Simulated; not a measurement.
# TlSbN3O6, PBE: a self-consistent calculation at fixed positions

Program: an electronic-structure code (development build), plane waves with its own PAW datasets. The cell is a known structure type with other elements put in, then strained and with its atoms displaced. It was generated, and needn't be a real material.

## Input

Lengths are in Å, energies in eV and positions fractional. Keys for the starting density, mixing and convergence are left out.

```yaml
crystal:
  lattice:
    - [5.344156, 0.016316, -0.006671]
    - [0.016316, 5.498558, -0.112151]
    - [-0.006671, -0.112151, 5.622029]
  atoms:
    - { symbol: Tl, position: [0.010532, 0.013971, 0.993312] }
    - { symbol: Sb, position: [0.497341, 0.491714, 0.49951] }
    - { symbol: "N", position: [0.022255, 0.492826, 0.495791] }
    - { symbol: "N", position: [0.491651, 0.000851, 0.513195] }
    - { symbol: "N", position: [0.493232, 0.499499, 0.986507] }
    - { symbol: O, position: [0.008688, 0.267281, 0.50282] }
    - { symbol: O, position: [0.006727, 0.779816, 0.504762] }
    - { symbol: O, position: [0.503968, 0.004119, 0.240845] }
    - { symbol: O, position: [0.491624, 0.026512, 0.767806] }
    - { symbol: O, position: [0.233653, 0.500714, 0.998844] }
    - { symbol: O, position: [0.755415, 0.509146, 0.018387] }
kpoints:
  mp_grid: { grid: [4, 4, 3], shift: [0.5, 0.0, 0.5] }
magnetization:
  spin_polarized: false
scf:
  occupations: { method: fermi_dirac }
  lower_state_search: "off"
hamiltonian:
  pseudopotentials: { kind: paw }
  xc: pbe
basis:
  ecutwfc: 420
```

## Result

- Free energy: -22459.9133 eV per cell, -2041.8103 eV per atom (its zero depends on the PAW datasets)
- Energy extrapolated to zero smearing: -22459.7349 eV per cell
- Valence electrons: 79
- k-points at the start of the run: 24
- Spin: not polarised

Electrons near each atom are the smooth valence density's integral over a sphere (radii in Å: Tl 1.40, Sb 1.40, N 1.02, O 0.95). The spheres may overlap, only waves up to 11 Å⁻¹ are summed, and the values aren't ionic charges.

| Atom | Electrons |
|---|---|
| Tl 1 | 11.08 |
| Sb 2 | 12.70 |
| N 3 | 5.31 |
| N 4 | 4.83 |
| N 5 | 5.09 |
| O 6 | 5.85 |
| O 7 | 5.38 |
| O 8 | 5.42 |
| O 9 | 5.53 |
| O 10 | 5.59 |
| O 11 | 5.55 |

Long-wave Fourier components of the smooth valence density, as its integral over the cell times exp(-iG·r), in electrons:

| h k l | d, Å | Re | Im |
|---|---|---|---|
| 0 0 1 | 5.619 | -5.31 | 0.63 |
| 0 1 0 | 5.495 | -5.67 | -2.41 |
| 1 0 0 | 5.344 | -5.50 | -2.52 |
| 0 1 -1 | 4.010 | 5.43 | -0.85 |
| 1 0 -1 | 3.877 | 4.34 | 0.81 |
| 1 0 1 | 3.868 | 6.40 | 0.50 |
| 0 1 1 | 3.852 | 6.58 | 0.95 |
| 1 1 0 | 3.843 | 4.73 | 0.65 |
| 1 -1 0 | 3.820 | 5.55 | -0.67 |
| 1 1 -1 | 3.217 | 6.73 | -2.32 |
| 1 -1 1 | 3.198 | 6.79 | 0.66 |
| 1 1 1 | 3.129 | 4.94 | -1.04 |
| 1 -1 -1 | 3.121 | 5.67 | -0.63 |
| 0 0 2 | 2.809 | 31.5 | 0.09 |

This state isn't known to be the ground state.
